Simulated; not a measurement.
# H2Hf, RPBE: a self-consistent calculation at fixed positions

Program: an electronic-structure code (development build), plane waves with its own PAW datasets. The cell matches entry 2310961 of the Crystallography Open Database, at 1.015 times its volume per atom.

## Input

Lengths are in Å, energies in eV and positions fractional. Keys for the starting density, mixing and convergence are left out.

```yaml
crystal:
  lattice:
    - [-1.747552, 1.747552, 2.191223]
    - [1.747552, -1.747552, 2.191223]
    - [1.747552, 1.747552, -2.191223]
  atoms:
    - { symbol: H, position: [0.75, 0.25, 0.5] }
    - { symbol: H, position: [0.25, 0.75, 0.5] }
    - { symbol: Hf, position: [0.0, 0.0, 0.0] }
kpoints:
  mp_grid: { grid: [7, 7, 7], shift: [0.5, 0.5, 0.5] }
magnetization:
  spin_polarized: false
scf:
  occupations: { method: gaussian, width: 0.0612 }
  lower_state_search: "off"
hamiltonian:
  pseudopotentials: { kind: paw }
  xc: rpbe
basis:
  ecutwfc: 420
```

## Result

- Free energy: -15766.9770 eV per cell, -5255.6590 eV per atom (its zero depends on the PAW datasets)
- Energy extrapolated to zero smearing: -15766.9769 eV per cell
- Valence electrons: 28
- k-points at the start of the run: 40
- Spin: not polarised

Electrons near each atom are the smooth valence density's integral over a sphere (radii in Å: H 0.66, Hf 1.40). The spheres may overlap, only waves up to 11 Å⁻¹ are summed, and the values aren't ionic charges.

| Atom | Electrons |
|---|---|
| H 1 | 0.74 |
| H 2 | 0.74 |
| Hf 3 | 24.10 |

Long-wave Fourier components of the smooth valence density, as its integral over the cell times exp(-iG·r), in electrons:

| h k l | d, Å | Re | Im |
|---|---|---|---|
| 0 1 0 | 2.732 | 16.2 | 0.00 |
| 0 1 -1 | 2.732 | 16.2 | 0.00 |
| 1 0 0 | 2.732 | 16.2 | 0.00 |
| 1 0 -1 | 2.732 | 16.2 | 0.00 |
| 0 0 1 | 2.471 | 13.9 | 0.00 |
| 1 -1 0 | 2.471 | 13.9 | 0.00 |
| 1 1 -1 | 2.191 | 12.4 | 0.00 |
| 1 -1 1 | 1.748 | 10.9 | 0.00 |
| 1 -1 -1 | 1.748 | 10.9 | 0.00 |
| 0 2 -1 | 1.640 | 9.92 | 0.00 |
| 1 1 0 | 1.640 | 9.92 | 0.00 |
| 1 1 -2 | 1.640 | 9.92 | 0.00 |
| 2 0 -1 | 1.640 | 9.92 | 0.00 |
| 0 1 1 | 1.472 | 7.55 | 0.00 |

This state isn't known to be the ground state.
